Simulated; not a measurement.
# Ga4Te8Sr2, r2SCAN: a self-consistent calculation at fixed positions

Program: an electronic-structure code (development build), plane waves with its own PAW datasets. The cell is a slab in vacuum. It was generated, and needn't be a real material.

## Input

Lengths are in Å, energies in eV and positions fractional. Keys for the starting density, mixing and convergence are left out.

```yaml
crystal:
  lattice:
    - [6.700543, 0.0, 0.0]
    - [-3.339867, -5.820863, 0.0]
    - [0.0, 0.0, 18.831663]
  atoms:
    - { symbol: Ga, position: [0.756094, 0.21319, 0.261322] }
    - { symbol: Ga, position: [0.256631, 0.732309, 0.260129] }
    - { symbol: Ga, position: [0.231875, 0.7257, 0.555035] }
    - { symbol: Ga, position: [0.733888, 0.21803, 0.570992] }
    - { symbol: Te, position: [0.964407, 0.486846, 0.044906] }
    - { symbol: Te, position: [0.488013, 0.016654, 0.154137] }
    - { symbol: Te, position: [0.006154, 0.505655, 0.452642] }
    - { symbol: Te, position: [0.474967, 0.008918, 0.369981] }
    - { symbol: Te, position: [0.845588, 0.676634, 0.269828] }
    - { symbol: Te, position: [0.212458, 0.316825, 0.265311] }
    - { symbol: Te, position: [0.628699, 0.795854, 0.563925] }
    - { symbol: Te, position: [0.306522, 0.170256, 0.552201] }
    - { symbol: Sr, position: [0.517617, 0.483963, 0.10925] }
    - { symbol: Sr, position: [0.508886, 0.500792, 0.412653] }
kpoints:
  mp_grid: { grid: [3, 3, 1], shift: [0.0, 0.0, 0.0] }
magnetization:
  spin_polarized: false
scf:
  occupations: { method: fermi_dirac }
  lower_state_search: "off"
hamiltonian:
  pseudopotentials: { kind: paw }
  xc: r2scan
basis:
  ecutwfc: 500
```

## Result

- Free energy: -78236.9879 eV per cell, -5588.3563 eV per atom (its zero depends on the PAW datasets)
- Energy extrapolated to zero smearing: -78236.8593 eV per cell
- Valence electrons: 200
- k-points at the start of the run: 5
- Spin: not polarised

Electrons near each atom are the smooth valence density's integral over a sphere (radii in Å: Ga 1.40, Te 1.40, Sr 1.40). The spheres may overlap, only waves up to 11 Å⁻¹ are summed, and the values aren't ionic charges.

| Atom | Electrons |
|---|---|
| Ga 1 | 11.91 |
| Ga 2 | 12.02 |
| Ga 3 | 12.04 |
| Ga 4 | 11.80 |
| Te 5 | 14.01 |
| Te 6 | 14.18 |
| Te 7 | 14.16 |
| Te 8 | 14.19 |
| Te 9 | 14.16 |
| Te 10 | 14.14 |
| Te 11 | 14.22 |
| Te 12 | 14.09 |
| Sr 13 | 7.94 |
| Sr 14 | 8.01 |

Long-wave Fourier components of the smooth valence density, as its integral over the cell times exp(-iG·r), in electrons:

| h k l | d, Å | Re | Im |
|---|---|---|---|
| 0 0 1 | 18.832 | -60.7 | -80.4 |
| 0 0 2 | 9.416 | 10.4 | -26.9 |
| 0 0 3 | 6.277 | -13.0 | 46.9 |
| 0 1 0 | 5.821 | -14.6 | -2.42 |
| 1 0 0 | 5.812 | -18.3 | -4.23 |
| 1 -1 0 | 5.803 | -51.1 | -4.94 |
| 0 1 1 | 5.561 | -12.5 | 5.69 |
| 0 1 -1 | 5.561 | -7.41 | -13.4 |
| 1 0 1 | 5.553 | 10.0 | 13.6 |
| 1 0 -1 | 5.553 | 17.5 | 1.97 |
| 1 -1 1 | 5.545 | 0.12 | 17.1 |
| 1 -1 -1 | 5.545 | 13.0 | -25.8 |
| 0 1 2 | 4.951 | -16.6 | -6.90 |
| 0 1 -2 | 4.951 | -12.4 | 9.28 |

This state isn't known to be the ground state.
